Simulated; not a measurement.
# Mg5V4, PBE: a self-consistent calculation at fixed positions

Program: an electronic-structure code (development build), plane waves with its own PAW datasets. The cell is a known structure type with other elements put in, then strained and with its atoms displaced. It was generated, and needn't be a real material.

## Input

Lengths are in Å, energies in eV and positions fractional. Keys for the starting density, mixing and convergence are left out.

```yaml
crystal:
  lattice:
    - [0.007825, -0.068477, 3.330957]
    - [4.5148, -4.685232, 1.770915]
    - [4.581884, 4.760141, -1.749289]
  atoms:
    - { symbol: Mg, position: [0.348085, 0.994584, 0.661932] }
    - { symbol: Mg, position: [0.328103, 0.335611, 0.995107] }
    - { symbol: Mg, position: [0.680875, 0.007713, 0.3439] }
    - { symbol: Mg, position: [0.671804, 0.661183, 0.010692] }
    - { symbol: V, position: [0.005365, 0.344149, 0.349755] }
    - { symbol: V, position: [0.348732, 0.655259, 0.343358] }
    - { symbol: V, position: [0.018316, 0.651736, 0.653691] }
    - { symbol: V, position: [0.64134, 0.358088, 0.649074] }
    - { symbol: Mg, position: [0.026036, 0.991208, 0.002021] }
kpoints:
  mp_grid: { grid: [6, 3, 3], shift: [0.0, 0.5, 0.0] }
magnetization:
  spin_polarized: false
scf:
  occupations: { method: fermi_dirac }
  lower_state_search: "off"
hamiltonian:
  pseudopotentials: { kind: paw }
  xc: pbe
basis:
  ecutwfc: 420
```

## Result

- Free energy: -21265.8277 eV per cell, -2362.8697 eV per atom (its zero depends on the PAW datasets)
- Energy extrapolated to zero smearing: -21265.6972 eV per cell
- Valence electrons: 102
- k-points at the start of the run: 28
- Spin: not polarised

Electrons near each atom are the smooth valence density's integral over a sphere (radii in Å: Mg 1.40, V 1.40). The spheres may overlap, only waves up to 11 Å⁻¹ are summed, and the values aren't ionic charges.

| Atom | Electrons |
|---|---|
| Mg 1 | 9.27 |
| Mg 2 | 9.26 |
| Mg 3 | 9.31 |
| Mg 4 | 9.31 |
| V 5 | 12.24 |
| V 6 | 12.21 |
| V 7 | 12.27 |
| V 8 | 12.28 |
| Mg 9 | 9.23 |

Long-wave Fourier components of the smooth valence density, as its integral over the cell times exp(-iG·r), in electrons:

| h k l | d, Å | Re | Im |
|---|---|---|---|
| 0 0 1 | 6.580 | -9.56 | -0.45 |
| 0 1 0 | 6.474 | -9.45 | 0.69 |
| 0 1 -1 | 4.685 | 4.96 | 1.17 |
| 0 1 1 | 4.548 | 4.56 | 0.27 |
| 0 0 2 | 3.290 | 4.16 | -0.68 |
| 0 2 0 | 3.237 | 4.09 | 0.74 |
| 1 1 -1 | 3.178 | 0.86 | -0.89 |
| 1 1 0 | 3.131 | 1.11 | 0.20 |
| 1 0 -1 | 3.121 | -0.26 | 0.05 |
| 1 0 0 | 3.097 | -0.31 | -2.11 |
| 0 1 -2 | 2.969 | -1.82 | -1.79 |
| 0 2 -1 | 2.939 | 0.84 | -1.41 |
| 0 1 2 | 2.899 | 2.31 | 0.41 |
| 0 2 1 | 2.871 | -2.91 | 1.78 |

This state isn't known to be the ground state.
